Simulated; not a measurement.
# Co2I2F2, PBE: a self-consistent calculation at fixed positions

Program: an electronic-structure code (development build), plane waves with its own PAW datasets. The cell is a known structure type with other elements put in, at an estimated volume. It was generated, and needn't be a real material.

## Input

Lengths are in Å, energies in eV and positions fractional. Keys for the starting density, mixing and convergence are left out.

```yaml
crystal:
  lattice:
    - [3.868579, 0.0, 0.0]
    - [0.0, 3.868579, 0.0]
    - [0.0, 0.0, 8.034053]
  atoms:
    - { symbol: Co, position: [0.25, 0.25, 0.16392] }
    - { symbol: Co, position: [0.75, 0.75, 0.83608] }
    - { symbol: I, position: [0.25, 0.25, 0.66297] }
    - { symbol: I, position: [0.75, 0.75, 0.33703] }
    - { symbol: F, position: [0.75, 0.25, 0.0] }
    - { symbol: F, position: [0.25, 0.75, 0.0] }
kpoints:
  mp_grid: { grid: [5, 5, 3], shift: [0.0, 0.0, 0.5] }
magnetization:
  spin_polarized: false
scf:
  occupations: { method: gaussian, width: 0.0981 }
  lower_state_search: "off"
hamiltonian:
  pseudopotentials: { kind: paw }
  xc: pbe
basis:
  ecutwfc: 420
```

## Result

- Free energy: -26889.5162 eV per cell, -4481.5860 eV per atom (its zero depends on the PAW datasets)
- Energy extrapolated to zero smearing: -26889.4632 eV per cell
- Valence electrons: 82
- k-points at the start of the run: 12
- Spin: not polarised

Electrons near each atom are the smooth valence density's integral over a sphere (radii in Å: Co 1.39, I 1.40, F 0.96). The spheres may overlap, only waves up to 11 Å⁻¹ are summed, and the values aren't ionic charges.

| Atom | Electrons |
|---|---|
| Co 1 | 15.83 |
| Co 2 | 15.83 |
| I 3 | 14.95 |
| I 4 | 14.95 |
| F 5 | 6.61 |
| F 6 | 6.61 |

Long-wave Fourier components of the smooth valence density, as its integral over the cell times exp(-iG·r), in electrons:

| h k l | d, Å | Re | Im |
|---|---|---|---|
| 0 0 1 | 8.034 | 14.0 | 0.00 |
| 0 0 2 | 4.017 | -12.4 | 0.00 |
| 0 1 1 | 3.486 | -3.55 | 0.00 |
| 0 1 -1 | 3.486 | 3.55 | 0.00 |
| 1 0 1 | 3.486 | -3.55 | 0.00 |
| 1 0 -1 | 3.486 | 3.55 | 0.00 |
| 0 1 2 | 2.787 | -37.9 | 0.00 |
| 0 1 -2 | 2.787 | 37.9 | 0.00 |
| 1 0 2 | 2.787 | -37.9 | 0.00 |
| 1 0 -2 | 2.787 | 37.9 | 0.00 |
| 1 1 0 | 2.736 | -32.0 | 0.00 |
| 1 -1 0 | 2.736 | 32.0 | 0.00 |
| 0 0 3 | 2.678 | 4.72 | 0.00 |
| 1 1 1 | 2.590 | 7.27 | 0.00 |

This state isn't known to be the ground state.
